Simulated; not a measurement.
# YS, PBE: a self-consistent calculation at fixed positions

Program: an electronic-structure code (development build), plane waves with its own PAW datasets. The cell is a known structure type with other elements put in, then strained and with its atoms displaced. It was generated, and needn't be a real material.

## Input

Lengths are in Å, energies in eV and positions fractional. Keys for the starting density, mixing and convergence are left out.

```yaml
crystal:
  lattice:
    - [-0.016075, 2.770746, 2.754046]
    - [2.752924, -0.006457, 2.744428]
    - [2.785976, 2.794179, -0.039508]
  atoms:
    - { symbol: "Y", position: [0.951544, 0.048511, 0.018687] }
    - { symbol: S, position: [0.481086, 0.494604, 0.607825] }
kpoints:
  mp_grid: { grid: [6, 6, 6], shift: [0.5, 0.5, 0.0] }
magnetization:
  spin_polarized: false
scf:
  occupations: { method: fermi_dirac }
  lower_state_search: "off"
hamiltonian:
  pseudopotentials: { kind: paw }
  xc: pbe
basis:
  ecutwfc: 420
```

## Result

- Free energy: -4754.3725 eV per cell, -2377.1863 eV per atom (its zero depends on the PAW datasets)
- Energy extrapolated to zero smearing: -4754.3533 eV per cell
- Valence electrons: 17
- k-points at the start of the run: 108
- Spin: not polarised

Electrons near each atom are the smooth valence density's integral over a sphere (radii in Å: Y 1.40, S 1.32). The spheres may overlap, only waves up to 11 Å⁻¹ are summed, and the values aren't ionic charges.

| Atom | Electrons |
|---|---|
| Y 1 | 9.03 |
| S 2 | 5.54 |

Long-wave Fourier components of the smooth valence density, as its integral over the cell times exp(-iG·r), in electrons:

| h k l | d, Å | Re | Im |
|---|---|---|---|
| 0 0 1 | 3.244 | 3.37 | 1.27 |
| 1 0 0 | 3.208 | 2.44 | 1.36 |
| 0 1 0 | 3.193 | 2.42 | -1.82 |
| 1 1 1 | 3.183 | 3.05 | 0.85 |
| 1 0 1 | 2.785 | 6.67 | -0.33 |
| 0 1 1 | 2.777 | 6.22 | -3.35 |
| 1 1 0 | 2.768 | 7.02 | 0.34 |
| 1 0 -1 | 1.978 | 3.08 | 1.71 |
| 0 1 -1 | 1.974 | 3.27 | 0.01 |
| 1 1 2 | 1.973 | 2.92 | -1.37 |
| 1 -1 0 | 1.961 | 2.94 | 1.59 |
| 2 1 1 | 1.953 | 3.28 | 0.19 |
| 1 2 1 | 1.944 | 3.07 | -1.44 |
| 1 0 2 | 1.689 | 1.85 | 0.29 |

This state isn't known to be the ground state.
